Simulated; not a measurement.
# S4Br4Sb4, a composed functional: a self-consistent calculation at fixed positions

Program: an electronic-structure code (development build), plane waves with its own PAW datasets. The cell is a known structure type with other elements put in, at an estimated volume, with no exact symmetry. It was generated, and needn't be a real material.

## Input

Lengths are in Å, energies in eV and positions fractional. Keys for the starting density, mixing and convergence are left out.

```yaml
crystal:
  lattice:
    - [8.21234728, 0.00039966, -0.00046298]
    - [0.00047287, 9.70656047, -0.00193105]
    - [-0.00022258, -0.00078647, 3.95464489]
  atoms:
    - { symbol: S, position: [0.832686, 0.101602, 0.282497] }
    - { symbol: S, position: [0.18145, 0.938672, 0.754777] }
    - { symbol: S, position: [0.331173, 0.412249, 0.235808] }
    - { symbol: S, position: [0.685076, 0.594048, 0.726006] }
    - { symbol: Br, position: [0.501344, 0.839215, 0.211047] }
    - { symbol: Br, position: [0.484066, 0.176186, 0.722839] }
    - { symbol: Br, position: [0.02571, 0.643826, 0.288597] }
    - { symbol: Br, position: [0.992782, 0.346003, 0.731173] }
    - { symbol: Sb, position: [0.106626, 0.134278, 0.290488] }
    - { symbol: Sb, position: [0.861623, 0.843414, 0.778479] }
    - { symbol: Sb, position: [0.632592, 0.325699, 0.279454] }
    - { symbol: Sb, position: [0.383722, 0.666175, 0.768024] }
kpoints:
  mp_grid: { grid: [3, 2, 5], shift: [0.5, 0.0, 0.0] }
magnetization:
  spin_polarized: false
scf:
  occupations: { method: fermi_dirac, width: 0.0647 }
  lower_state_search: "off"
hamiltonian:
  pseudopotentials: { kind: paw }
  xc: { exchange: slater, correlation: lda }
basis:
  ecutwfc: 420
```

## Result

- Free energy: -39598.3573 eV per cell, -3299.8631 eV per atom (its zero depends on the PAW datasets)
- Energy extrapolated to zero smearing: -39598.3552 eV per cell
- Valence electrons: 112
- k-points at the start of the run: 16
- Spin: not polarised

Electrons near each atom are the smooth valence density's integral over a sphere (radii in Å: S 1.32, Br 1.40, Sb 1.40). The spheres may overlap, only waves up to 11 Å⁻¹ are summed, and the values aren't ionic charges.

| Atom | Electrons |
|---|---|
| S 1 | 5.34 |
| S 2 | 5.13 |
| S 3 | 5.07 |
| S 4 | 5.13 |
| Br 5 | 6.06 |
| Br 6 | 6.06 |
| Br 7 | 5.92 |
| Br 8 | 5.99 |
| Sb 9 | 13.02 |
| Sb 10 | 12.70 |
| Sb 11 | 12.86 |
| Sb 12 | 12.84 |

Long-wave Fourier components of the smooth valence density, as its integral over the cell times exp(-iG·r), in electrons:

| h k l | d, Å | Re | Im |
|---|---|---|---|
| 0 1 0 | 9.707 | 2.43 | -0.76 |
| 1 0 0 | 8.212 | 0.33 | 1.63 |
| 1 1 0 | 6.270 | 16.9 | -2.37 |
| 1 -1 0 | 6.269 | 13.9 | 1.28 |
| 0 2 0 | 4.853 | -18.3 | -2.48 |
| 1 2 0 | 4.178 | -9.52 | -7.35 |
| 1 -2 0 | 4.178 | 22.9 | -2.37 |
| 2 0 0 | 4.106 | 8.56 | 0.77 |
| 0 0 1 | 3.955 | -3.59 | 0.45 |
| 2 1 0 | 3.782 | -26.0 | -3.08 |
| 2 -1 0 | 3.782 | 25.6 | 0.82 |
| 0 1 -1 | 3.663 | 27.7 | 8.10 |
| 0 1 1 | 3.662 | -27.1 | 5.98 |
| 1 0 -1 | 3.563 | -2.25 | 1.46 |

This state isn't known to be the ground state.
